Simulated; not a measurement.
# Pt8Ho4, PBE +U: a self-consistent calculation at fixed positions

Program: an electronic-structure code (development build), plane waves with its own PAW datasets. The cell matches entry 1523545 of the Crystallography Open Database, at 0.988 times its volume per atom.

## Input

Lengths are in Å, energies in eV and positions fractional. Keys for the starting density, mixing and convergence are left out.

```yaml
crystal:
  lattice:
    - [0.0, 3.77976952, 3.77976952]
    - [3.77976952, 0.0, 3.77976952]
    - [7.55953905, 7.55953905, 0.0]
  atoms:
    - { symbol: Pt, position: [0.625, 0.625, 0.3125] }
    - { symbol: Pt, position: [0.625, 0.625, 0.8125] }
    - { symbol: Pt, position: [0.125, 0.625, 0.3125] }
    - { symbol: Pt, position: [0.125, 0.625, 0.8125] }
    - { symbol: Pt, position: [0.625, 0.625, 0.0625] }
    - { symbol: Pt, position: [0.625, 0.625, 0.5625] }
    - { symbol: Pt, position: [0.625, 0.125, 0.3125] }
    - { symbol: Pt, position: [0.625, 0.125, 0.8125] }
    - { symbol: Ho, position: [0.0, 0.0, 0.0], spin: 4.0 }
    - { symbol: Ho, position: [0.0, 0.0, 0.5], spin: 4.0 }
    - { symbol: Ho, position: [0.25, 0.25, 0.125], spin: 4.0 }
    - { symbol: Ho, position: [0.25, 0.25, 0.625], spin: 4.0 }
kpoints:
  mp_grid: { grid: [4, 4, 2], shift: [0.0, 0.0, 0.5] }
magnetization:
  spin_polarized: true
scf:
  occupations: { method: fermi_dirac }
hamiltonian:
  pseudopotentials: { kind: paw }
  xc: pbe
  hubbard:
    projectors: all-electron-ortho-atomic
    sites: [{ species: Ho, l: f, u_eff: 5.06 }]
basis:
  ecutwfc: 420
```

## Result

- Free energy: -145471.5551 eV per cell, -12122.6296 eV per atom (its zero depends on the PAW datasets)
- Energy extrapolated to zero smearing: -145471.4352 eV per cell
- Valence electrons: 228
- k-points at the start of the run: 16 (the crystal's symmetry wasn't imposed)
- Spin: collinear

Electrons near each atom are the smooth valence density's integral over a sphere (radii in Å: Pt 1.40, Ho 1.40). The spheres may overlap, only waves up to 11 Å⁻¹ are summed, and the values aren't ionic charges. The spin moments are the program's own, from other spheres that don't overlap.

| Atom | Electrons | Spin moment, μB |
|---|---|---|
| Pt 1 | 17.22 | -0.01 |
| Pt 2 | 17.22 | -0.01 |
| Pt 3 | 17.22 | -0.01 |
| Pt 4 | 17.22 | -0.01 |
| Pt 5 | 17.22 | -0.01 |
| Pt 6 | 17.22 | -0.01 |
| Pt 7 | 17.22 | -0.01 |
| Pt 8 | 17.22 | -0.01 |
| Ho 9 | 18.83 | 4.03 |
| Ho 10 | 18.83 | 4.03 |
| Ho 11 | 18.83 | 4.03 |
| Ho 12 | 18.83 | 4.03 |

Long-wave Fourier components of the smooth valence density, as its integral over the cell times exp(-iG·r), in electrons:

| h k l | d, Å | Re | Im |
|---|---|---|---|
| 0 0 2 | 4.364 | -6.79 | 6.79 |
| 1 1 2 | 4.364 | -6.80 | -6.80 |
| 0 1 0 | 4.364 | -6.80 | 6.80 |
| 1 0 0 | 4.364 | -6.80 | 6.80 |
| 1 1 4 | 2.673 | 48.8 | 0.00 |
| 0 1 -2 | 2.673 | 48.8 | 0.00 |
| 1 0 -2 | 2.673 | 48.8 | 0.00 |
| 1 2 2 | 2.673 | 48.8 | 0.00 |
| 1 -1 0 | 2.673 | 48.8 | 0.00 |
| 2 1 2 | 2.673 | 48.8 | 0.00 |
| 0 1 4 | 2.279 | 43.6 | 43.6 |
| 1 0 4 | 2.279 | 43.6 | 43.6 |
| 1 2 4 | 2.279 | 43.5 | -43.5 |
| 2 1 4 | 2.279 | 43.5 | -43.5 |

This state isn't known to be the ground state. An open f shell has many self-consistent states, and a run often ends in a higher one.
